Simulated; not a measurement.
# Zn4Be2Hg2CuHf, a composed functional: a self-consistent calculation at fixed positions

Program: an electronic-structure code (development build), plane waves with its own PAW datasets. The cell is a stack of two films. It was generated, and needn't be a real material.

## Input

Lengths are in Å, energies in eV and positions fractional. Keys for the starting density, mixing and convergence are left out.

```yaml
crystal:
  lattice:
    - [4.7822, -0.00982, 0.030063]
    - [2.381667, 4.584482, 0.034061]
    - [0.056617, 0.037309, 8.943635]
  atoms:
    - { symbol: Zn, position: [0.112208, 0.216344, 0.380799] }
    - { symbol: Zn, position: [0.045002, 0.42249, 0.075557] }
    - { symbol: Zn, position: [0.400333, 0.637507, 0.276838] }
    - { symbol: Zn, position: [0.65551, 0.085251, 0.177624] }
    - { symbol: Be, position: [0.312276, 0.372345, 0.214083] }
    - { symbol: Be, position: [0.815042, 0.366958, 0.213021] }
    - { symbol: Hg, position: [0.465614, 0.451495, 0.894146] }
    - { symbol: Hg, position: [0.154125, 0.081626, 0.790871] }
    - { symbol: Cu, position: [0.790271, 0.807556, 0.671525] }
    - { symbol: Hf, position: [0.449164, 0.434119, 0.575809] }
kpoints:
  mp_grid: { grid: [4, 4, 2], shift: [0.5, 0.0, 0.0] }
magnetization:
  spin_polarized: false
scf:
  occupations: { method: fermi_dirac }
  lower_state_search: "off"
hamiltonian:
  pseudopotentials: { kind: paw }
  xc: { exchange: r2scan, correlation: pbe }
basis:
  ecutwfc: 500
```

## Result

- Free energy: -63486.8614 eV per cell, -6348.6861 eV per atom (its zero depends on the PAW datasets)
- Energy extrapolated to zero smearing: -63486.8071 eV per cell
- Valence electrons: 137
- k-points at the start of the run: 16
- Spin: not polarised

Electrons near each atom are the smooth valence density's integral over a sphere (radii in Å: Zn 1.40, Be 1.31, Hg 1.40, Cu 1.40, Hf 1.40). The spheres may overlap, only waves up to 11 Å⁻¹ are summed, and the values aren't ionic charges.

| Atom | Electrons |
|---|---|
| Zn 1 | 11.38 |
| Zn 2 | 11.78 |
| Zn 3 | 11.68 |
| Zn 4 | 11.58 |
| Be 5 | 4.53 |
| Be 6 | 3.42 |
| Hg 7 | 18.62 |
| Hg 8 | 18.50 |
| Cu 9 | 18.18 |
| Hf 10 | 23.58 |

Long-wave Fourier components of the smooth valence density, as its integral over the cell times exp(-iG·r), in electrons:

| h k l | d, Å | Re | Im |
|---|---|---|---|
| 0 0 1 | 8.943 | -5.24 | 19.3 |
| 0 1 0 | 4.589 | -21.3 | -19.6 |
| 0 0 2 | 4.471 | -18.4 | -11.6 |
| 1 0 0 | 4.248 | -18.4 | -13.5 |
| 1 1 0 | 4.234 | 11.4 | 12.4 |
| 0 1 1 | 4.097 | -6.00 | -3.12 |
| 0 1 -1 | 4.069 | 7.93 | -9.65 |
| 1 1 1 | 3.849 | -7.78 | -2.04 |
| 1 0 1 | 3.848 | 6.36 | -3.62 |
| 1 0 -1 | 3.826 | 8.12 | 1.72 |
| 1 1 -1 | 3.804 | 1.70 | -8.31 |
| 0 1 2 | 3.216 | -16.3 | -9.38 |
| 0 1 -2 | 3.189 | -39.6 | -15.7 |
| 1 1 2 | 3.098 | 33.3 | 26.5 |

This state isn't known to be the ground state.
